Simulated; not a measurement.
# F6Br2, a composed functional: a self-consistent calculation at fixed positions

Program: an electronic-structure code (development build), plane waves with its own PAW datasets. The cell is strained, with displaced atoms. It was generated, and needn't be a real material.

## Input

Lengths are in Å, energies in eV and positions fractional. Keys for the starting density, mixing and convergence are left out.

```yaml
crystal:
  lattice:
    - [2.710158, 3.666504, -0.021897]
    - [2.734741, -3.68439, 0.023179]
    - [-0.001598, 0.040874, -6.649046]
  atoms:
    - { symbol: F, position: [0.127772, 0.872475, 0.023046] }
    - { symbol: F, position: [0.900739, 0.093265, 0.528582] }
    - { symbol: F, position: [0.580435, 0.436954, 0.78238] }
    - { symbol: F, position: [0.450816, 0.567622, 0.277458] }
    - { symbol: F, position: [0.225956, 0.75076, 0.703558] }
    - { symbol: F, position: [0.774256, 0.240178, 0.221] }
    - { symbol: Br, position: [0.351982, 0.652518, 0.907443] }
    - { symbol: Br, position: [0.662522, 0.351952, 0.4236] }
kpoints:
  mp_grid: { grid: [4, 4, 3], shift: [0.0, 0.5, 0.0] }
magnetization:
  spin_polarized: false
scf:
  occupations: { method: fermi_dirac }
  lower_state_search: "off"
hamiltonian:
  pseudopotentials: { kind: paw }
  xc: { exchange: r2scan, correlation: pbesol }
total_charge: -1
basis:
  ecutwfc: 500
```

## Result

- Free energy: -10449.4489 eV per cell, -1306.1811 eV per atom (its zero depends on the PAW datasets)
- Energy extrapolated to zero smearing: -10449.3891 eV per cell
- Valence electrons: 57
- k-points at the start of the run: 24
- Spin: not polarised

Electrons near each atom are the smooth valence density's integral over a sphere (radii in Å: F 0.96, Br 1.40). The spheres may overlap, only waves up to 11 Å⁻¹ are summed, and the values aren't ionic charges.

| Atom | Electrons |
|---|---|
| F 1 | 6.79 |
| F 2 | 6.73 |
| F 3 | 6.79 |
| F 4 | 6.76 |
| F 5 | 6.91 |
| F 6 | 6.92 |
| Br 7 | 7.90 |
| Br 8 | 7.64 |

Long-wave Fourier components of the smooth valence density, as its integral over the cell times exp(-iG·r), in electrons:

| h k l | d, Å | Re | Im |
|---|---|---|---|
| 0 0 1 | 6.649 | -0.84 | 0.53 |
| 0 1 0 | 4.389 | -6.39 | 1.30 |
| 1 0 0 | 4.361 | -4.79 | 0.49 |
| 0 1 -1 | 3.676 | 7.51 | 8.98 |
| 1 -1 0 | 3.675 | -3.83 | -0.54 |
| 1 0 1 | 3.659 | 7.19 | -8.63 |
| 0 1 1 | 3.650 | -9.06 | 8.59 |
| 1 0 -1 | 3.635 | -9.23 | -9.51 |
| 0 0 2 | 3.324 | -6.49 | 0.79 |
| 1 -1 1 | 3.233 | 4.16 | -7.20 |
| 1 -1 -1 | 3.200 | -6.85 | -6.63 |
| 1 1 0 | 2.722 | 34.5 | -0.92 |
| 0 1 -2 | 2.660 | 13.6 | 9.00 |
| 1 0 2 | 2.653 | 12.0 | -10.2 |

This state isn't known to be the ground state.
